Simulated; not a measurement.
# Ca2C2O6, r2SCAN: a self-consistent calculation at fixed positions

Program: an electronic-structure code (development build), plane waves with its own PAW datasets. The cell matches entry 4502441 of the Crystallography Open Database, at 0.985 times its volume per atom.

## Input

Lengths are in Å, energies in eV and positions fractional. Keys for the starting density, mixing and convergence are left out.

```yaml
crystal:
  lattice:
    - [2.48097635, 1.43239819, 5.65450815]
    - [-2.48097635, 1.43239819, 5.65450815]
    - [0.0, -2.86478644, 5.65450815]
  atoms:
    - { symbol: Ca, position: [0.0, 0.0, 0.0] }
    - { symbol: Ca, position: [0.5, 0.5, 0.5] }
    - { symbol: C, position: [0.25, 0.25, 0.25] }
    - { symbol: C, position: [0.75, 0.75, 0.75] }
    - { symbol: O, position: [0.50699, 0.99301, 0.25] }
    - { symbol: O, position: [0.25, 0.50699, 0.99301] }
    - { symbol: O, position: [0.99301, 0.25, 0.50699] }
    - { symbol: O, position: [0.49301, 0.00699, 0.75] }
    - { symbol: O, position: [0.75, 0.49301, 0.00699] }
    - { symbol: O, position: [0.00699, 0.75, 0.49301] }
kpoints:
  mp_grid: { grid: [4, 4, 4], shift: [0.0, 0.0, 0.0] }
magnetization:
  spin_polarized: false
scf:
  occupations: { method: fermi_dirac }
  lower_state_search: "off"
hamiltonian:
  pseudopotentials: { kind: paw }
  xc: r2scan
basis:
  ecutwfc: 500
```

## Result

- Free energy: -7566.8860 eV per cell, -756.6886 eV per atom (its zero depends on the PAW datasets)
- Energy extrapolated to zero smearing: -7566.8860 eV per cell
- Valence electrons: 64
- k-points at the start of the run: 13
- Spin: not polarised

Electrons near each atom are the smooth valence density's integral over a sphere (radii in Å: Ca 1.40, C 1.06, O 0.95). The spheres may overlap, only waves up to 11 Å⁻¹ are summed, and the values aren't ionic charges.

| Atom | Electrons |
|---|---|
| Ca 1 | 8.54 |
| Ca 2 | 8.54 |
| C 3 | 6.09 |
| C 4 | 6.09 |
| O 5 | 6.03 |
| O 6 | 6.03 |
| O 7 | 6.03 |
| O 8 | 6.03 |
| O 9 | 6.03 |
| O 10 | 6.03 |

Long-wave Fourier components of the smooth valence density, as its integral over the cell times exp(-iG·r), in electrons:

| h k l | d, Å | Re | Im |
|---|---|---|---|
| 1 1 0 | 3.833 | -0.84 | 0.00 |
| 0 1 1 | 3.833 | -0.84 | 0.00 |
| 1 0 1 | 3.833 | -0.84 | 0.00 |
| 1 2 1 | 3.018 | 23.5 | 0.00 |
| 2 1 1 | 3.018 | 23.5 | 0.00 |
| 1 1 2 | 3.018 | 23.5 | 0.00 |
| 2 2 2 | 2.827 | -19.2 | 0.00 |
| 0 1 -1 | 2.481 | 3.95 | 0.00 |
| 1 -1 0 | 2.481 | 3.95 | 0.00 |
| 1 0 -1 | 2.481 | 3.95 | 0.00 |
| 1 2 0 | 2.272 | -15.0 | 0.00 |
| 0 2 1 | 2.272 | 15.0 | 0.00 |
| 2 1 0 | 2.272 | 15.0 | 0.00 |
| 0 1 2 | 2.272 | -15.0 | 0.00 |

This state isn't known to be the ground state.
